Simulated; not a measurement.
# Tm2Pb6, PBE +U: a self-consistent calculation at fixed positions

Program: an electronic-structure code (development build), plane waves with its own PAW datasets. The cell matches entry 1538865 of the Crystallography Open Database, at 0.967 times its volume per atom.

## Input

Lengths are in Å, energies in eV and positions fractional. Keys for the starting density, mixing and convergence are left out.

```yaml
crystal:
  lattice:
    - [4.74328349, 0.0, 0.0]
    - [0.0, 4.74328349, 0.0]
    - [0.0, 0.0, 9.48656698]
  atoms:
    - { symbol: Tm, position: [0.0, 0.0, 0.0] }
    - { symbol: Tm, position: [0.0, 0.0, 0.5] }
    - { symbol: Pb, position: [0.0, 0.5, 0.25] }
    - { symbol: Pb, position: [0.0, 0.5, 0.75] }
    - { symbol: Pb, position: [0.5, 0.0, 0.25] }
    - { symbol: Pb, position: [0.5, 0.0, 0.75] }
    - { symbol: Pb, position: [0.5, 0.5, 0.0] }
    - { symbol: Pb, position: [0.5, 0.5, 0.5] }
kpoints:
  mp_grid: { grid: [4, 4, 2], shift: [0.0, 0.0, 0.5] }
magnetization:
  spin_polarized: true
scf:
  occupations: { method: fermi_dirac, width: 0.01 }
hamiltonian:
  pseudopotentials: { kind: paw }
  xc: pbe
  hubbard:
    projectors: all-electron-ortho-atomic
    sites: [{ species: Tm, l: f, u: 6.37, j: 0.89 }]
basis:
  ecutwfc: 420
```

## Result

- Free energy: -97262.7520 eV per cell, -12157.8440 eV per atom (its zero depends on the PAW datasets)
- Energy extrapolated to zero smearing: -97262.7509 eV per cell
- Valence electrons: 130
- k-points at the start of the run: 16 (the crystal's symmetry wasn't imposed)
- Spin: collinear
- Total spin moment of the cell: about 2.1 μB

Electrons near each atom are the smooth valence density's integral over a sphere (radii in Å: Tm 1.40, Pb 1.40). The spheres may overlap, only waves up to 11 Å⁻¹ are summed, and the values aren't ionic charges. The spin moments are the program's own, from other spheres that don't overlap.

| Atom | Electrons | Spin moment, μB |
|---|---|---|
| Tm 1 | 20.94 | 1.04 |
| Tm 2 | 20.94 | 1.04 |
| Pb 3 | 12.10 | 0.01 |
| Pb 4 | 12.10 | 0.01 |
| Pb 5 | 12.10 | 0.01 |
| Pb 6 | 12.10 | 0.01 |
| Pb 7 | 12.11 | -0.01 |
| Pb 8 | 12.11 | -0.01 |

Long-wave Fourier components of the smooth valence density, as its integral over the cell times exp(-iG·r), in electrons:

| h k l | d, Å | Re | Im |
|---|---|---|---|
| 0 0 2 | 4.743 | 17.4 | 0.00 |
| 0 1 0 | 4.743 | 17.4 | 0.00 |
| 1 0 0 | 4.743 | 17.4 | 0.00 |
| 0 1 2 | 3.354 | 16.8 | 0.00 |
| 0 1 -2 | 3.354 | 16.8 | 0.00 |
| 1 0 2 | 3.354 | 16.8 | 0.00 |
| 1 0 -2 | 3.354 | 16.8 | 0.00 |
| 1 1 0 | 3.354 | 16.8 | 0.00 |
| 1 -1 0 | 3.354 | 16.9 | 0.00 |
| 1 1 2 | 2.739 | 70.5 | 0.00 |
| 1 1 -2 | 2.739 | 70.5 | 0.00 |
| 1 -1 2 | 2.739 | 70.4 | 0.00 |
| 1 -1 -2 | 2.739 | 70.4 | 0.00 |
| 0 0 4 | 2.372 | 60.6 | 0.00 |

This state isn't known to be the ground state. An open f shell has many self-consistent states, and a run often ends in a higher one.
